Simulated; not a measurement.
# Y3Ag2AuMg3, a composed functional: a self-consistent calculation at fixed positions

Program: an electronic-structure code (development build), plane waves with its own PAW datasets. The cell is a crystal's, with a point defect. It was generated, and needn't be a real material.

## Input

Lengths are in Å, energies in eV and positions fractional. Keys for the starting density, mixing and convergence are left out.

```yaml
crystal:
  lattice:
    - [3.570625, 6.347624, 0.142935]
    - [-3.796096, 6.4778, -0.050397]
    - [0.104426, 0.028858, 4.000857]
  atoms:
    - { symbol: "Y", position: [0.608006, 0.408486, 0.43523] }
    - { symbol: "Y", position: [0.423914, 0.95674, 0.545969] }
    - { symbol: "Y", position: [0.997253, 0.584383, 0.513533] }
    - { symbol: Ag, position: [0.298414, 0.343935, 0.997974] }
    - { symbol: Au, position: [0.685268, 0.604984, 0.007273] }
    - { symbol: Ag, position: [0.968265, 0.022112, 0.589298] }
    - { symbol: Mg, position: [0.223647, 0.7595, 0.007987] }
    - { symbol: Mg, position: [0.792316, 0.975407, 0.997081] }
    - { symbol: Mg, position: [0.017544, 0.259808, 0.053317] }
kpoints:
  mp_grid: { grid: [3, 3, 5], shift: [0.5, 0.0, 0.5] }
magnetization:
  spin_polarized: false
scf:
  occupations: { method: gaussian, width: 0.124 }
  lower_state_search: "off"
hamiltonian:
  pseudopotentials: { kind: paw }
  xc: { exchange: { b88: 0.77, rpw86: 0.23 }, correlation: pbesol }
basis:
  ecutwfc: 420
```

## Result

- Free energy: -45879.5166 eV per cell, -5097.7241 eV per atom (its zero depends on the PAW datasets)
- Energy extrapolated to zero smearing: -45879.4889 eV per cell
- Valence electrons: 120
- k-points at the start of the run: 23
- Spin: not polarised

Electrons near each atom are the smooth valence density's integral over a sphere (radii in Å: Y 1.40, Ag 1.40, Au 1.40, Mg 1.40). The spheres may overlap, only waves up to 11 Å⁻¹ are summed, and the values aren't ionic charges.

| Atom | Electrons |
|---|---|
| Y 1 | 9.07 |
| Y 2 | 8.85 |
| Y 3 | 8.99 |
| Ag 4 | 18.28 |
| Au 5 | 18.16 |
| Ag 6 | 18.41 |
| Mg 7 | 9.15 |
| Mg 8 | 9.41 |
| Mg 9 | 9.37 |

Long-wave Fourier components of the smooth valence density, as its integral over the cell times exp(-iG·r), in electrons:

| h k l | d, Å | Re | Im |
|---|---|---|---|
| 0 1 0 | 6.481 | -3.76 | -2.83 |
| 1 1 0 | 6.409 | 5.12 | -3.58 |
| 1 0 0 | 6.283 | 11.9 | 3.01 |
| 0 0 1 | 3.996 | 20.3 | 4.44 |
| 1 2 0 | 3.753 | 25.5 | 11.9 |
| 1 -1 0 | 3.678 | 25.4 | 4.50 |
| 2 1 0 | 3.639 | 25.2 | 12.5 |
| 0 1 -1 | 3.462 | -15.3 | -13.1 |
| 1 0 1 | 3.456 | -6.23 | 0.35 |
| 1 1 1 | 3.416 | -15.5 | 3.67 |
| 1 1 -1 | 3.367 | -9.32 | -3.15 |
| 0 1 1 | 3.345 | -20.1 | 9.18 |
| 1 0 -1 | 3.294 | -7.43 | -11.0 |
| 0 2 0 | 3.240 | 13.3 | 3.76 |

This state isn't known to be the ground state.
